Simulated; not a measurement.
# Li2S, PBE: a self-consistent calculation at fixed positions

Program: an electronic-structure code (development build), plane waves with its own PAW datasets. The cell is a known structure type with other elements put in, at an estimated volume. It was generated, and needn't be a real material.

## Input

Lengths are in Å, energies in eV and positions fractional. Keys for the starting density, mixing and convergence are left out.

```yaml
crystal:
  lattice:
    - [0.0, 2.919171, 2.919171]
    - [2.919171, 0.0, 2.919171]
    - [2.919171, 2.919171, 0.0]
  atoms:
    - { symbol: Li, position: [0.25, 0.25, 0.25] }
    - { symbol: Li, position: [0.75, 0.75, 0.75] }
    - { symbol: S, position: [0.0, 0.0, 0.0] }
kpoints:
  mp_grid: { grid: [5, 5, 5], shift: [0.0, 0.0, 0.0] }
magnetization:
  spin_polarized: false
scf:
  occupations: { method: fermi_dirac }
  lower_state_search: "off"
hamiltonian:
  pseudopotentials: { kind: paw }
  xc: pbe
basis:
  ecutwfc: 420
```

## Result

- Free energy: -1315.4783 eV per cell, -438.4928 eV per atom (its zero depends on the PAW datasets)
- Energy extrapolated to zero smearing: -1315.4783 eV per cell
- Valence electrons: 12
- k-points at the start of the run: 10
- Spin: not polarised

Electrons near each atom are the smooth valence density's integral over a sphere (radii in Å: Li 1.40, S 1.32). The spheres may overlap, only waves up to 11 Å⁻¹ are summed, and the values aren't ionic charges.

| Atom | Electrons |
|---|---|
| Li 1 | 2.78 |
| Li 2 | 2.78 |
| S 3 | 5.39 |

Long-wave Fourier components of the smooth valence density, as its integral over the cell times exp(-iG·r), in electrons:

| h k l | d, Å | Re | Im |
|---|---|---|---|
| 0 1 0 | 3.371 | 3.26 | 0.00 |
| 1 0 0 | 3.371 | 3.26 | 0.00 |
| 1 1 1 | 3.371 | 3.26 | 0.00 |
| 0 0 1 | 3.371 | 3.26 | 0.00 |
| 0 1 1 | 2.919 | -1.09 | 0.00 |
| 1 0 1 | 2.919 | -1.09 | 0.00 |
| 1 1 0 | 2.919 | -1.09 | 0.00 |
| 1 1 2 | 2.064 | 3.92 | 0.00 |
| 1 -1 0 | 2.064 | 3.92 | 0.00 |
| 0 1 -1 | 2.064 | 3.92 | 0.00 |
| 1 0 -1 | 2.064 | 3.92 | 0.00 |
| 1 2 1 | 2.064 | 3.92 | 0.00 |
| 2 1 1 | 2.064 | 3.92 | 0.00 |
| 0 2 1 | 1.760 | 0.29 | 0.00 |

This state isn't known to be the ground state.
